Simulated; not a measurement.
# Yb4Mg4Pd4, PBE: a self-consistent calculation at fixed positions

Program: an electronic-structure code (development build), plane waves with its own PAW datasets. The cell is strained, with displaced atoms. It was generated, and needn't be a real material.

## Input

Lengths are in Å, energies in eV and positions fractional. Keys for the starting density, mixing and convergence are left out.

```yaml
crystal:
  lattice:
    - [7.286973, -0.100141, 0.057745]
    - [-0.058253, 4.207325, -0.012588]
    - [0.067332, -0.025233, 8.375594]
  atoms:
    - { symbol: Yb, position: [0.026029, 0.225126, 0.666307] }
    - { symbol: Yb, position: [0.4687, 0.736958, 0.177793] }
    - { symbol: Yb, position: [0.510219, 0.216244, 0.817443] }
    - { symbol: Yb, position: [0.965226, 0.720502, 0.309789] }
    - { symbol: Mg, position: [0.116773, 0.210602, 0.070733] }
    - { symbol: Mg, position: [0.355257, 0.730626, 0.572072] }
    - { symbol: Mg, position: [0.622463, 0.198934, 0.454591] }
    - { symbol: Mg, position: [0.858577, 0.779647, 0.923326] }
    - { symbol: Pd, position: [0.278757, 0.199661, 0.353088] }
    - { symbol: Pd, position: [0.239956, 0.719853, 0.893492] }
    - { symbol: Pd, position: [0.725276, 0.187323, 0.139879] }
    - { symbol: Pd, position: [0.711977, 0.686475, 0.651051] }
kpoints:
  mp_grid: { grid: [3, 4, 2], shift: [0.0, 0.5, 0.0] }
magnetization:
  spin_polarized: false
scf:
  occupations: { method: fermi_dirac }
  lower_state_search: "off"
hamiltonian:
  pseudopotentials: { kind: paw }
  xc: pbe
basis:
  ecutwfc: 420
```

## Result

- Free energy: -90773.6988 eV per cell, -7564.4749 eV per atom (its zero depends on the PAW datasets)
- Energy extrapolated to zero smearing: -90773.4503 eV per cell
- Valence electrons: 208
- k-points at the start of the run: 12
- Spin: not polarised

Electrons near each atom are the smooth valence density's integral over a sphere (radii in Å: Yb 1.40, Mg 1.40, Pd 1.40). The spheres may overlap, only waves up to 11 Å⁻¹ are summed, and the values aren't ionic charges.

| Atom | Electrons |
|---|---|
| Yb 1 | 22.00 |
| Yb 2 | 22.13 |
| Yb 3 | 22.10 |
| Yb 4 | 22.01 |
| Mg 5 | 9.11 |
| Mg 6 | 9.09 |
| Mg 7 | 9.12 |
| Mg 8 | 9.10 |
| Pd 9 | 17.36 |
| Pd 10 | 17.34 |
| Pd 11 | 17.36 |
| Pd 12 | 17.39 |

Long-wave Fourier components of the smooth valence density, as its integral over the cell times exp(-iG·r), in electrons:

| h k l | d, Å | Re | Im |
|---|---|---|---|
| 0 0 1 | 8.375 | 2.94 | -1.69 |
| 1 0 0 | 7.284 | -8.48 | -1.97 |
| 1 0 1 | 5.540 | -12.5 | -2.93 |
| 1 0 -1 | 5.454 | -8.93 | -1.22 |
| 0 1 0 | 4.206 | 8.75 | 1.17 |
| 0 0 2 | 4.187 | -34.6 | -5.87 |
| 0 1 -1 | 3.767 | -10.7 | 10.3 |
| 0 1 1 | 3.750 | 18.9 | 2.19 |
| 1 -1 0 | 3.687 | -1.16 | -1.51 |
| 1 0 2 | 3.655 | 27.5 | -4.41 |
| 2 0 0 | 3.642 | 15.8 | -1.06 |
| 1 0 -2 | 3.606 | -22.9 | -5.98 |
| 1 1 0 | 3.600 | -3.18 | 1.63 |
| 1 -1 1 | 3.390 | -16.5 | 10.6 |

This state isn't known to be the ground state.
